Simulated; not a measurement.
# Sn2P2Ge, LDA: a self-consistent calculation at fixed positions

Program: an electronic-structure code (development build), plane waves with its own PAW datasets. The cell is a crystal's, with a point defect. It was generated, and needn't be a real material.

## Input

Lengths are in Å, energies in eV and positions fractional. Keys for the starting density, mixing and convergence are left out.

```yaml
crystal:
  lattice:
    - [-2.147057, 2.109853, 3.259939]
    - [4.115159, 0.048699, -0.146259]
    - [2.244455, 5.925172, -2.937561]
  atoms:
    - { symbol: Sn, position: [0.983282, 0.028093, 0.008743] }
    - { symbol: Sn, position: [0.480581, 0.011792, 0.484744] }
    - { symbol: P, position: [0.156081, 0.461858, 0.29016] }
    - { symbol: P, position: [0.643379, 0.454213, 0.782228] }
    - { symbol: Ge, position: [0.897749, 0.733618, 0.423862] }
kpoints:
  mp_grid: { grid: [5, 5, 3], shift: [0.5, 0.5, 0.0] }
magnetization:
  spin_polarized: false
scf:
  occupations: { method: fermi_dirac }
  lower_state_search: "off"
hamiltonian:
  pseudopotentials: { kind: paw }
  xc: lda
basis:
  ecutwfc: 420
```

## Result

- Free energy: -17423.4707 eV per cell, -3484.6941 eV per atom (its zero depends on the PAW datasets)
- Energy extrapolated to zero smearing: -17423.4353 eV per cell
- Valence electrons: 52
- k-points at the start of the run: 38
- Spin: not polarised

Electrons near each atom are the smooth valence density's integral over a sphere (radii in Å: Sn 1.40, P 1.39, Ge 1.40). The spheres may overlap, only waves up to 11 Å⁻¹ are summed, and the values aren't ionic charges.

| Atom | Electrons |
|---|---|
| Sn 1 | 12.20 |
| Sn 2 | 12.58 |
| P 3 | 4.62 |
| P 4 | 4.33 |
| Ge 5 | 13.63 |

Long-wave Fourier components of the smooth valence density, as its integral over the cell times exp(-iG·r), in electrons:

| h k l | d, Å | Re | Im |
|---|---|---|---|
| 0 0 1 | 6.488 | -11.4 | -7.60 |
| 1 0 0 | 3.795 | 8.54 | 6.24 |
| 1 -1 0 | 3.567 | 5.30 | -8.26 |
| 1 -1 -1 | 3.543 | 13.3 | 11.8 |
| 0 1 1 | 3.515 | 5.74 | -11.0 |
| 1 0 1 | 3.495 | 9.24 | -8.82 |
| 0 1 0 | 3.310 | 12.3 | 6.88 |
| 0 0 2 | 3.244 | 19.2 | 10.8 |
| 1 0 -1 | 3.092 | 9.30 | 2.85 |
| 0 1 2 | 2.909 | 10.3 | 2.71 |
| 1 -1 1 | 2.828 | 9.98 | 9.31 |
| 1 -1 -2 | 2.792 | -4.31 | -5.52 |
| 1 0 2 | 2.656 | 0.30 | 6.72 |
| 0 1 -1 | 2.590 | -3.18 | -7.91 |

This state isn't known to be the ground state.
